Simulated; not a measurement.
# IrI6Ba2Sr, PBEsol: a self-consistent calculation at fixed positions

Program: an electronic-structure code (development build), plane waves with its own PAW datasets. The cell is a known structure type with other elements put in, at an estimated volume. It was generated, and needn't be a real material.

## Input

Lengths are in Å, energies in eV and positions fractional. Keys for the starting density, mixing and convergence are left out.

```yaml
crystal:
  lattice:
    - [7.92735715, 0.0, 0.0]
    - [3.90602252, 6.8982608, 0.0]
    - [3.90602252, 2.277013, 6.51161601]
  atoms:
    - { symbol: Ir, position: [0.5, 0.5, 0.5] }
    - { symbol: I, position: [0.7222, 0.7222, 0.2747] }
    - { symbol: I, position: [0.2747, 0.7222, 0.7222] }
    - { symbol: I, position: [0.7222, 0.2747, 0.7222] }
    - { symbol: I, position: [0.2778, 0.2778, 0.7253] }
    - { symbol: I, position: [0.2778, 0.7253, 0.2778] }
    - { symbol: I, position: [0.7253, 0.2778, 0.2778] }
    - { symbol: Ba, position: [0.2505, 0.2505, 0.2505] }
    - { symbol: Ba, position: [0.7495, 0.7495, 0.7495] }
    - { symbol: Sr, position: [0.0, 0.0, 0.0] }
kpoints:
  mp_grid: { grid: [3, 3, 3], shift: [0.0, 0.0, 0.0] }
magnetization:
  spin_polarized: false
scf:
  occupations: { method: fermi_dirac }
  lower_state_search: "off"
hamiltonian:
  pseudopotentials: { kind: paw }
  xc: pbesol
basis:
  ecutwfc: 420
```

## Result

- Free energy: -71617.0802 eV per cell, -7161.7080 eV per atom (its zero depends on the PAW datasets)
- Energy extrapolated to zero smearing: -71616.9548 eV per cell
- Valence electrons: 149
- k-points at the start of the run: 6
- Spin: not polarised

Electrons near each atom are the smooth valence density's integral over a sphere (radii in Å: Ir 1.40, I 1.40, Ba 1.40, Sr 1.40). The spheres may overlap, only waves up to 11 Å⁻¹ are summed, and the values aren't ionic charges.

| Atom | Electrons |
|---|---|
| Ir 1 | 16.69 |
| I 2 | 15.26 |
| I 3 | 15.26 |
| I 4 | 15.26 |
| I 5 | 15.26 |
| I 6 | 15.26 |
| I 7 | 15.26 |
| Ba 8 | 7.27 |
| Ba 9 | 7.27 |
| Sr 10 | 8.13 |

Long-wave Fourier components of the smooth valence density, as its integral over the cell times exp(-iG·r), in electrons:

| h k l | d, Å | Re | Im |
|---|---|---|---|
| 0 0 1 | 6.512 | -22.0 | 0.00 |
| 1 0 0 | 6.512 | -22.0 | 0.00 |
| 0 1 0 | 6.512 | -22.0 | 0.00 |
| 1 1 1 | 6.449 | -24.1 | 0.00 |
| 0 1 1 | 5.625 | 38.9 | 0.00 |
| 1 0 1 | 5.625 | 38.9 | 0.00 |
| 1 1 0 | 5.625 | 38.9 | 0.00 |
| 1 0 -1 | 3.992 | 6.46 | 0.00 |
| 0 1 -1 | 3.992 | 6.46 | 0.00 |
| 1 -1 0 | 3.992 | 6.46 | 0.00 |
| 1 1 2 | 3.963 | 7.02 | 0.00 |
| 2 1 1 | 3.963 | 7.02 | 0.00 |
| 1 2 1 | 3.963 | 7.02 | 0.00 |
| 1 1 -1 | 3.404 | -2.08 | 0.00 |

This state isn't known to be the ground state.
